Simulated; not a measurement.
# Ag2Ga2Se4, a composed functional: a self-consistent calculation at fixed positions

Program: an electronic-structure code (development build), plane waves with its own PAW datasets. The cell matches entry 1509351 of the Crystallography Open Database, at 1.023 times its volume per atom.

## Input

Lengths are in Å, energies in eV and positions fractional. Keys for the starting density, mixing and convergence are left out.

```yaml
crystal:
  lattice:
    - [-3.00898407, 3.00898407, 5.48095542]
    - [3.00898407, -3.00898407, 5.48095542]
    - [3.00898407, 3.00898407, -5.48095542]
  atoms:
    - { symbol: Ag, position: [0.0, 0.0, 0.0] }
    - { symbol: Ag, position: [0.75, 0.25, 0.5] }
    - { symbol: Ga, position: [0.5, 0.5, 0.0] }
    - { symbol: Ga, position: [0.25, 0.75, 0.5] }
    - { symbol: Se, position: [0.375, 0.395, 0.52] }
    - { symbol: Se, position: [0.605, 0.125, 0.98] }
    - { symbol: Se, position: [0.875, 0.855, 0.48] }
    - { symbol: Se, position: [0.145, 0.625, 0.02] }
kpoints:
  mp_grid: { grid: [4, 4, 4], shift: [0.0, 0.0, 0.0] }
magnetization:
  spin_polarized: false
scf:
  occupations: { method: tetrahedron }
  lower_state_search: "off"
hamiltonian:
  pseudopotentials: { kind: paw }
  xc: { exchange: { rpw86: 0.87, pbe: 0.13 }, correlation: pbe }
basis:
  ecutwfc: 420
```

## Result

- Free energy: -44876.6970 eV per cell, -5609.5871 eV per atom (its zero depends on the PAW datasets)
- Valence electrons: 128
- k-points at the start of the run: 13
- Spin: not polarised

Electrons near each atom are the smooth valence density's integral over a sphere (radii in Å: Ag 1.40, Ga 1.40, Se 1.40). The spheres may overlap, only waves up to 11 Å⁻¹ are summed, and the values aren't ionic charges.

| Atom | Electrons |
|---|---|
| Ag 1 | 18.13 |
| Ag 2 | 18.13 |
| Ga 3 | 12.06 |
| Ga 4 | 12.06 |
| Se 5 | 15.10 |
| Se 6 | 15.10 |
| Se 7 | 15.10 |
| Se 8 | 15.10 |

Long-wave Fourier components of the smooth valence density, as its integral over the cell times exp(-iG·r), in electrons:

| h k l | d, Å | Re | Im |
|---|---|---|---|
| 1 0 0 | 5.275 | 2.77 | 2.77 |
| 0 1 0 | 5.275 | 2.77 | -2.77 |
| 0 1 -1 | 5.275 | 2.77 | 2.77 |
| 1 0 -1 | 5.275 | 2.77 | -2.77 |
| 1 1 0 | 3.361 | 46.3 | 46.2 |
| 0 2 -1 | 3.361 | 46.3 | -46.2 |
| 1 1 -2 | 3.361 | 46.3 | 46.2 |
| 2 0 -1 | 3.361 | 46.3 | -46.2 |
| 1 2 -2 | 3.123 | 5.83 | -5.83 |
| 1 2 -1 | 3.123 | 5.83 | 5.83 |
| 2 1 -2 | 3.123 | 5.83 | 5.83 |
| 2 1 -1 | 3.123 | 5.83 | -5.83 |
| 1 -1 1 | 3.009 | 0.49 | 0.00 |
| 1 -1 -1 | 3.009 | 0.49 | 0.00 |

This state isn't known to be the ground state.
